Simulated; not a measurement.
# SnTe, a composed functional: a self-consistent calculation at fixed positions

Program: an electronic-structure code (development build), plane waves with its own PAW datasets. The cell is a known structure type with other elements put in, at an estimated volume. It was generated, and needn't be a real material.

## Input

Lengths are in Å, energies in eV and positions fractional. Keys for the starting density, mixing and convergence are left out.

```yaml
crystal:
  lattice:
    - [0.0, 3.170273, 3.170273]
    - [3.170273, 0.0, 3.170273]
    - [3.170273, 3.170273, 0.0]
  atoms:
    - { symbol: Sn, position: [0.0, 0.0, 0.0] }
    - { symbol: Te, position: [0.5, 0.5, 0.5] }
kpoints:
  mp_grid: { grid: [3, 3, 3], shift: [0, 0, 0] }
magnetization:
  spin_polarized: false
scf:
  occupations: { method: fermi_dirac }
hamiltonian:
  pseudopotentials: { kind: paw }
  xc:
    exchange: pbe
    correlation: pbe
    exx: { coeff: 0.155, omega: 0.287 }
basis:
  ecutwfc: 420
```

## Result

The hybrid ran on the mesh above. Its free energy and density were then corrected to a 5×5×5 mesh, by adding the change that a PBE run showed between the two meshes.

- Free energy: -13009.9872 eV per cell, -6504.9936 eV per atom (its zero depends on the PAW datasets)
- Valence electrons: 30
- k-points at the start of the run: 4
- Spin: not polarised

Electrons near each atom are the smooth valence density's integral over a sphere (radii in Å: Sn 1.40, Te 1.40). The spheres may overlap, only waves up to 11 Å⁻¹ are summed, and the values aren't ionic charges.

| Atom | Electrons |
|---|---|
| Sn 1 | 12.02 |
| Te 2 | 14.09 |

Long-wave Fourier components of the smooth valence density, as its integral over the cell times exp(-iG·r), in electrons:

| h k l | d, Å | Re | Im |
|---|---|---|---|
| 0 0 1 | 3.661 | -1.56 | 0.00 |
| 0 1 0 | 3.661 | -1.56 | 0.00 |
| 1 0 0 | 3.661 | -1.56 | 0.00 |
| 1 1 1 | 3.661 | -1.56 | 0.00 |
| 0 1 1 | 3.170 | 18.3 | 0.00 |
| 1 0 1 | 3.170 | 18.3 | 0.00 |
| 1 1 0 | 3.170 | 18.3 | 0.00 |
| 0 1 -1 | 2.242 | 12.9 | 0.00 |
| 1 0 -1 | 2.242 | 12.9 | 0.00 |
| 1 1 2 | 2.242 | 12.9 | 0.00 |
| 1 2 1 | 2.242 | 12.9 | 0.00 |
| 1 -1 0 | 2.242 | 12.9 | 0.00 |
| 2 1 1 | 2.242 | 12.9 | 0.00 |
| 0 1 2 | 1.912 | -0.65 | 0.00 |

This state isn't known to be the ground state.
